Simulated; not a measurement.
# AlAs, PBE: a self-consistent calculation at fixed positions

Program: an electronic-structure code (development build), plane waves with its own PAW datasets. The cell matches entry 1540257 of the Crystallography Open Database, at 0.974 times its volume per atom.

## Input

Lengths are in Å, energies in eV and positions fractional. Keys for the starting density, mixing and convergence are left out.

```yaml
crystal:
  lattice:
    - [0.0, 2.806002, 2.806002]
    - [2.806002, 0.0, 2.806002]
    - [2.806002, 2.806002, 0.0]
  atoms:
    - { symbol: Al, position: [0.0, 0.0, 0.0] }
    - { symbol: As, position: [0.25, 0.25, 0.25] }
kpoints:
  mp_grid: { grid: [6, 6, 6], shift: [0.0, 0.0, 0.0] }
magnetization:
  spin_polarized: false
scf:
  occupations: { method: fermi_dirac }
  lower_state_search: "off"
hamiltonian:
  pseudopotentials: { kind: paw }
  xc: pbe
basis:
  ecutwfc: 420
```

## Result

- Free energy: -5394.5647 eV per cell, -2697.2824 eV per atom (its zero depends on the PAW datasets)
- Energy extrapolated to zero smearing: -5394.5647 eV per cell
- Valence electrons: 18
- k-points at the start of the run: 16
- Spin: not polarised

Electrons near each atom are the smooth valence density's integral over a sphere (radii in Å: Al 1.40, As 1.40). The spheres may overlap, only waves up to 11 Å⁻¹ are summed, and the values aren't ionic charges.

| Atom | Electrons |
|---|---|
| Al 1 | 2.28 |
| As 2 | 14.37 |

Long-wave Fourier components of the smooth valence density, as its integral over the cell times exp(-iG·r), in electrons:

| h k l | d, Å | Re | Im |
|---|---|---|---|
| 0 0 1 | 3.240 | 0.65 | -10.7 |
| 0 1 0 | 3.240 | 0.65 | -10.7 |
| 1 0 0 | 3.240 | 0.65 | -10.7 |
| 1 1 1 | 3.240 | 0.65 | 10.7 |
| 0 1 1 | 2.806 | -9.29 | 0.00 |
| 1 0 1 | 2.806 | -9.29 | 0.00 |
| 1 1 0 | 2.806 | -9.29 | 0.00 |
| 0 1 -1 | 1.984 | 6.95 | 0.00 |
| 1 0 -1 | 1.984 | 6.95 | 0.00 |
| 1 1 2 | 1.984 | 6.95 | 0.00 |
| 1 2 1 | 1.984 | 6.95 | 0.00 |
| 1 -1 0 | 1.984 | 6.95 | 0.00 |
| 2 1 1 | 1.984 | 6.95 | 0.00 |
| 0 1 2 | 1.692 | -0.20 | 5.84 |

This state isn't known to be the ground state.
